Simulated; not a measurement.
# O4Rb2Sm2, a composed functional: a self-consistent calculation at fixed positions

Program: an electronic-structure code (development build), plane waves with its own PAW datasets. The cell is strained, with displaced atoms. It was generated, and needn't be a real material.

## Input

Lengths are in Å, energies in eV and positions fractional. Keys for the starting density, mixing and convergence are left out.

```yaml
crystal:
  lattice:
    - [5.315833, 3.059664, -0.083904]
    - [-1.806078, 3.118785, 0.05023]
    - [1.650371, 1.05484, 6.35137]
  atoms:
    - { symbol: O, position: [0.274837, 0.450661, 0.675227] }
    - { symbol: O, position: [0.782143, 0.047921, 0.650281] }
    - { symbol: O, position: [0.233308, 0.985315, 0.320956] }
    - { symbol: O, position: [0.698615, 0.503128, 0.341489] }
    - { symbol: Rb, position: [0.990824, 0.974676, 0.991567] }
    - { symbol: Rb, position: [0.510132, 0.522172, 0.000515] }
    - { symbol: Sm, position: [0.976535, 0.492009, 0.500098] }
    - { symbol: Sm, position: [0.516054, 0.021884, 0.504018] }
kpoints:
  mp_grid: { grid: [3, 5, 3], shift: [0.5, 0.0, 0.5] }
magnetization:
  spin_polarized: false
scf:
  occupations: { method: fermi_dirac }
  lower_state_search: "off"
hamiltonian:
  pseudopotentials: { kind: paw }
  xc: { exchange: slater, correlation: pbe }
basis:
  ecutwfc: 420
```

## Result

- Free energy: -24403.3488 eV per cell, -3050.4186 eV per atom (its zero depends on the PAW datasets)
- Energy extrapolated to zero smearing: -24402.6579 eV per cell
- Valence electrons: 74
- k-points at the start of the run: 23
- Spin: not polarised

Electrons near each atom are the smooth valence density's integral over a sphere (radii in Å: O 0.95, Rb 1.40, Sm 1.40). The spheres may overlap, only waves up to 11 Å⁻¹ are summed, and the values aren't ionic charges.

| Atom | Electrons |
|---|---|
| O 1 | 5.53 |
| O 2 | 5.68 |
| O 3 | 5.50 |
| O 4 | 5.63 |
| Rb 5 | 7.48 |
| Rb 6 | 7.48 |
| Sm 7 | 13.98 |
| Sm 8 | 14.04 |

Long-wave Fourier components of the smooth valence density, as its integral over the cell times exp(-iG·r), in electrons:

| h k l | d, Å | Re | Im |
|---|---|---|---|
| 0 0 1 | 6.376 | -24.2 | 0.46 |
| 1 0 0 | 5.886 | -1.05 | 3.70 |
| 1 0 1 | 5.099 | 0.39 | -2.31 |
| 1 0 -1 | 3.822 | 0.56 | -4.13 |
| 0 1 0 | 3.603 | -0.12 | -2.83 |
| 1 0 2 | 3.206 | 0.60 | 4.99 |
| 0 0 2 | 3.188 | 18.1 | -0.35 |
| 0 1 1 | 3.175 | 2.89 | 4.06 |
| 0 1 -1 | 3.099 | -2.86 | 4.34 |
| 1 -1 0 | 3.088 | -5.88 | -1.55 |
| 1 1 0 | 3.058 | -5.07 | 0.08 |
| 2 0 1 | 3.014 | -6.02 | -0.37 |
| 1 1 1 | 2.961 | 7.85 | -1.16 |
| 2 0 0 | 2.943 | 8.21 | 0.23 |

This state isn't known to be the ground state.
